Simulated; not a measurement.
# S6Gd4, r2SCAN: a self-consistent calculation at fixed positions

Program: an electronic-structure code (development build), plane waves with its own PAW datasets. The cell is a known structure type with other elements put in, at an estimated volume. It was generated, and needn't be a real material.

## Input

Lengths are in Å, energies in eV and positions fractional. Keys for the starting density, mixing and convergence are left out.

```yaml
crystal:
  lattice:
    - [3.26060567, -6.1621138, 0.0]
    - [0.0, 3.94370606, -5.74894018]
    - [4.19248926, 6.1621138, 0.0]
  atoms:
    - { symbol: S, position: [0.55, 0.75, 0.75] }
    - { symbol: S, position: [0.25, 0.05, 0.75] }
    - { symbol: S, position: [0.95, 0.45, 0.75] }
    - { symbol: S, position: [0.45, 0.25, 0.25] }
    - { symbol: S, position: [0.75, 0.95, 0.25] }
    - { symbol: S, position: [0.05, 0.55, 0.25] }
    - { symbol: Gd, position: [0.35, 0.65, 0.05] }
    - { symbol: Gd, position: [0.15, 0.85, 0.45] }
    - { symbol: Gd, position: [0.65, 0.35, 0.95] }
    - { symbol: Gd, position: [0.85, 0.15, 0.55] }
kpoints:
  mp_grid: { grid: [3, 3, 3], shift: [0.0, 0.0, 0.5] }
magnetization:
  spin_polarized: false
scf:
  occupations: { method: gaussian, width: 0.0547 }
  lower_state_search: standard
hamiltonian:
  pseudopotentials: { kind: paw }
  xc: r2scan
basis:
  ecutwfc: 500
```

## Result

- Free energy: -42808.5925 eV per cell, -4280.8593 eV per atom (its zero depends on the PAW datasets)
- Energy extrapolated to zero smearing: -42808.5764 eV per cell
- Valence electrons: 108
- k-points at the start of the run: 6
- Spin: not polarised

Electrons near each atom are the smooth valence density's integral over a sphere (radii in Å: S 1.32, Gd 1.40). The spheres may overlap, only waves up to 11 Å⁻¹ are summed, and the values aren't ionic charges.

| Atom | Electrons |
|---|---|
| S 1 | 5.39 |
| S 2 | 5.39 |
| S 3 | 5.39 |
| S 4 | 5.39 |
| S 5 | 5.39 |
| S 6 | 5.39 |
| Gd 7 | 15.74 |
| Gd 8 | 15.74 |
| Gd 9 | 15.74 |
| Gd 10 | 15.74 |

Long-wave Fourier components of the smooth valence density, as the integral over the cell of the density times exp(-iG·r), in electrons:

| h k l | d, Å | Re | Im |
|---|---|---|---|
| 0 1 1 | 5.081 | -21.2 | 0.00 |
| 1 0 -1 | 5.081 | -21.2 | 0.00 |
| 1 -1 0 | 5.081 | -21.2 | 0.00 |
| 0 1 -1 | 3.711 | -36.6 | 0.00 |
| 1 0 1 | 3.711 | -36.6 | 0.00 |
| 1 -1 -2 | 3.711 | -36.6 | 0.00 |
| 1 1 0 | 3.486 | 37.3 | 0.00 |
| 1 -2 -1 | 3.486 | 37.3 | 0.00 |
| 2 -1 -1 | 3.486 | 37.3 | 0.00 |
| 0 0 2 | 3.136 | 18.1 | 0.00 |
| 1 1 1 | 3.047 | 13.7 | 0.00 |
| 1 -2 -2 | 3.047 | -13.7 | 0.00 |
| 1 1 -1 | 3.047 | -13.7 | 0.00 |
| 1 -2 0 | 3.047 | 13.7 | 0.00 |

A later search on this cell and these settings reached a state 5.2 meV per atom lower, so the state above isn't the ground state. Spin polarisation was switched off, and a magnetic state may lie much lower.
